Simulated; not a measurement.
# La2Se4V2O2, r2SCAN +U: a self-consistent calculation at fixed positions

Program: an electronic-structure code (development build), plane waves with its own PAW datasets. The cell is strained, with displaced atoms. It was generated, and needn't be a real material.

## Input

Lengths are in Å, energies in eV and positions fractional. Keys for the starting density, mixing and convergence are left out.

```yaml
crystal:
  lattice:
    - [-0.000928, 3.868349, -0.004314]
    - [5.906484, -1.935572, 0.017165]
    - [0.00685, 0.00936, -8.413389]
  atoms:
    - { symbol: La, position: [0.159318, 0.458308, 0.797711] }
    - { symbol: La, position: [0.79515, 0.509005, 0.193035] }
    - { symbol: Se, position: [0.939618, 0.891865, 0.803614] }
    - { symbol: Se, position: [0.095554, 0.104429, 0.19453] }
    - { symbol: Se, position: [0.665433, 0.252394, 0.537716] }
    - { symbol: Se, position: [0.402548, 0.716148, 0.456925] }
    - { symbol: V, position: [0.483772, 0.986478, 0.994498] }
    - { symbol: V, position: [0.009069, 0.973429, 0.524745] }
    - { symbol: O, position: [0.67606, 0.31945, 0.930123] }
    - { symbol: O, position: [0.37817, 0.646997, 0.012906] }
kpoints:
  mp_grid: { grid: [5, 3, 2], shift: [0.0, 0.5, 0.5] }
magnetization:
  spin_polarized: true
scf:
  occupations: { method: fermi_dirac, width: 0.0535 }
hamiltonian:
  pseudopotentials: { kind: paw }
  xc: r2scan
  hubbard:
    projectors: all-electron-ortho-atomic
    sites: [{ species: V, l: d, u_eff: 3.85 }]
basis:
  ecutwfc: 500
```

## Result

- Free energy: -41424.0761 eV per cell, -4142.4076 eV per atom (its zero depends on the PAW datasets)
- Energy extrapolated to zero smearing: -41424.0761 eV per cell
- Valence electrons: 124
- k-points at the start of the run: 15
- Spin: collinear
- Total spin moment of the cell: about 4.0 μB

Electrons near each atom are the smooth valence density's integral over a sphere (radii in Å: La 1.40, Se 1.40, V 1.40, O 0.95). The spheres may overlap, only waves up to 11 Å⁻¹ are summed, and the values aren't ionic charges. The spin moments are the program's own, from other spheres that don't overlap.

| Atom | Electrons | Spin moment, μB |
|---|---|---|
| La 1 | 8.42 | 0.00 |
| La 2 | 8.12 | 0.00 |
| Se 3 | 15.35 | -0.07 |
| Se 4 | 15.22 | -0.06 |
| Se 5 | 15.24 | -0.08 |
| Se 6 | 15.23 | -0.07 |
| V 7 | 12.13 | 1.66 |
| V 8 | 12.07 | 1.90 |
| O 9 | 5.79 | -0.02 |
| O 10 | 5.76 | -0.02 |

Long-wave Fourier components of the smooth valence density, as its integral over the cell times exp(-iG·r), in electrons:

| h k l | d, Å | Re | Im |
|---|---|---|---|
| 0 0 1 | 8.413 | -1.93 | 4.10 |
| 0 1 0 | 5.906 | 19.9 | 0.43 |
| 0 1 -1 | 4.838 | 5.36 | -2.83 |
| 0 1 1 | 4.830 | -4.34 | 0.88 |
| 0 0 2 | 4.207 | 20.8 | 0.87 |
| 1 -1 0 | 3.677 | 1.87 | 0.79 |
| 1 0 0 | 3.676 | 3.77 | 1.26 |
| 0 1 -2 | 3.429 | 19.4 | 7.37 |
| 0 1 2 | 3.424 | -11.5 | -1.06 |
| 1 -1 1 | 3.372 | 2.24 | -4.70 |
| 1 0 1 | 3.370 | -8.17 | 0.46 |
| 1 0 -1 | 3.366 | 8.60 | -7.72 |
| 1 -1 -1 | 3.366 | -1.46 | -0.39 |
| 0 2 0 | 2.953 | 3.32 | 0.70 |

This state isn't known to be the ground state.
